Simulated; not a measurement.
# Tl2PdC2, r2SCAN: a self-consistent calculation at fixed positions

Program: an electronic-structure code (development build), plane waves with its own PAW datasets. The cell is a known structure type with other elements put in, then strained and with its atoms displaced. It was generated, and needn't be a real material.

## Input

Lengths are in Å, energies in eV and positions fractional. Keys for the starting density, mixing and convergence are left out.

```yaml
crystal:
  lattice:
    - [2.444114, 4.326698, -0.069887]
    - [-2.595405, 4.414046, -0.127751]
    - [0.05451, -0.107491, 4.734202]
  atoms:
    - { symbol: Tl, position: [0.327754, 0.326088, 0.263715] }
    - { symbol: Tl, position: [0.657518, 0.6698, 0.733182] }
    - { symbol: Pd, position: [0.000713, 0.996481, 0.01597] }
    - { symbol: C, position: [0.009383, 0.99395, 0.376191] }
    - { symbol: C, position: [0.004427, 0.988978, 0.624039] }
kpoints:
  mp_grid: { grid: [4, 4, 4], shift: [0.0, 0.5, 0.0] }
magnetization:
  spin_polarized: false
scf:
  occupations: { method: fermi_dirac, width: 0.0263 }
  lower_state_search: "off"
hamiltonian:
  pseudopotentials: { kind: paw }
  xc: r2scan
basis:
  ecutwfc: 500
```

## Result

- Free energy: -30402.0549 eV per cell, -6080.4110 eV per atom (its zero depends on the PAW datasets)
- Energy extrapolated to zero smearing: -30402.0536 eV per cell
- Valence electrons: 52
- k-points at the start of the run: 32
- Spin: not polarised

Electrons near each atom are the smooth valence density's integral over a sphere (radii in Å: Tl 1.40, Pd 1.40, C 1.06). The spheres may overlap, only waves up to 11 Å⁻¹ are summed, and the values aren't ionic charges.

| Atom | Electrons |
|---|---|
| Tl 1 | 11.19 |
| Tl 2 | 11.18 |
| Pd 3 | 18.19 |
| C 4 | 4.91 |
| C 5 | 4.66 |

Long-wave Fourier components of the smooth valence density, as its integral over the cell times exp(-iG·r), in electrons:

| h k l | d, Å | Re | Im |
|---|---|---|---|
| 0 0 1 | 4.730 | 8.37 | -1.52 |
| 0 1 0 | 4.428 | 12.0 | 0.55 |
| 1 1 0 | 4.365 | 11.2 | -0.25 |
| 1 0 0 | 4.300 | 11.3 | -0.77 |
| 0 1 -1 | 3.302 | 22.8 | 1.38 |
| 1 1 -1 | 3.282 | -3.38 | 0.83 |
| 1 0 -1 | 3.187 | 21.9 | 1.79 |
| 1 0 1 | 3.176 | -3.44 | -1.77 |
| 0 1 1 | 3.167 | -3.74 | -1.42 |
| 1 1 1 | 3.139 | 21.4 | -0.15 |
| 1 2 0 | 2.558 | 25.3 | 1.46 |
| 1 -1 0 | 2.518 | 24.8 | -0.27 |
| 2 1 0 | 2.483 | 24.3 | 1.15 |
| 0 0 2 | 2.365 | -0.95 | -2.10 |

This state isn't known to be the ground state.
